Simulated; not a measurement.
# Ni2As8W2, r2SCAN: a self-consistent calculation at fixed positions

Program: an electronic-structure code (development build), plane waves with its own PAW datasets. The cell is a known structure type with other elements put in, at an estimated volume. It was generated, and needn't be a real material.

## Input

Lengths are in Å, energies in eV and positions fractional. Keys for the starting density, mixing and convergence are left out.

```yaml
crystal:
  lattice:
    - [5.776889, 0.0, 0.0]
    - [0.0, 7.110075, 0.0]
    - [-0.003228, 0.0, 6.163254]
  atoms:
    - { symbol: Ni, position: [0.5, 0.6616, 0.25] }
    - { symbol: Ni, position: [0.5, 0.3384, 0.75] }
    - { symbol: As, position: [0.2241, 0.1105, 0.9204] }
    - { symbol: As, position: [0.7759, 0.1105, 0.5796] }
    - { symbol: As, position: [0.7759, 0.8895, 0.0796] }
    - { symbol: As, position: [0.2241, 0.8895, 0.4204] }
    - { symbol: As, position: [0.2644, 0.3772, 0.3953] }
    - { symbol: As, position: [0.7356, 0.3772, 0.1047] }
    - { symbol: As, position: [0.7356, 0.6228, 0.6047] }
    - { symbol: As, position: [0.2644, 0.6228, 0.8953] }
    - { symbol: W, position: [0.0, 0.1786, 0.25] }
    - { symbol: W, position: [0.0, 0.8214, 0.75] }
kpoints:
  mp_grid: { grid: [3, 3, 3], shift: [0.0, 0.5, 0.5] }
magnetization:
  spin_polarized: false
scf:
  occupations: { method: cold, width: 0.2117 }
  lower_state_search: "off"
hamiltonian:
  pseudopotentials: { kind: paw }
  xc: r2scan
basis:
  ecutwfc: 500
```

## Result

- Free energy: -71396.9435 eV per cell, -5949.7453 eV per atom (its zero depends on the PAW datasets)
- Energy extrapolated to zero smearing: -71396.9307 eV per cell
- Valence electrons: 184
- k-points at the start of the run: 10
- Spin: not polarised

Electrons near each atom are the smooth valence density's integral over a sphere (radii in Å: Ni 1.38, As 1.40, W 1.40). The spheres may overlap, only waves up to 11 Å⁻¹ are summed, and the values aren't ionic charges.

| Atom | Electrons |
|---|---|
| Ni 1 | 17.50 |
| Ni 2 | 17.50 |
| As 3 | 14.03 |
| As 4 | 14.03 |
| As 5 | 14.03 |
| As 6 | 14.03 |
| As 7 | 14.15 |
| As 8 | 14.15 |
| As 9 | 14.15 |
| As 10 | 14.15 |
| W 11 | 12.90 |
| W 12 | 12.90 |

Long-wave Fourier components of the smooth valence density, as its integral over the cell times exp(-iG·r), in electrons:

| h k l | d, Å | Re | Im |
|---|---|---|---|
| 0 1 0 | 7.110 | -4.40 | 0.00 |
| 1 0 0 | 5.777 | -6.11 | 0.00 |
| 0 1 1 | 4.657 | 2.00 | 0.00 |
| 0 1 -1 | 4.657 | -2.00 | 0.00 |
| 1 1 0 | 4.484 | 34.6 | 0.00 |
| 1 -1 0 | 4.484 | 34.6 | 0.00 |
| 1 1 -1 | 3.626 | 36.9 | 0.00 |
| 1 -1 -1 | 3.626 | -36.9 | 0.00 |
| 1 1 1 | 3.625 | -37.3 | 0.00 |
| 1 -1 1 | 3.625 | 37.3 | 0.00 |
| 0 2 0 | 3.555 | -14.8 | 0.00 |
| 0 0 2 | 3.082 | -10.4 | 0.00 |
| 0 2 1 | 3.079 | 7.57 | 0.00 |
| 0 2 -1 | 3.079 | -7.57 | 0.00 |

This state isn't known to be the ground state.
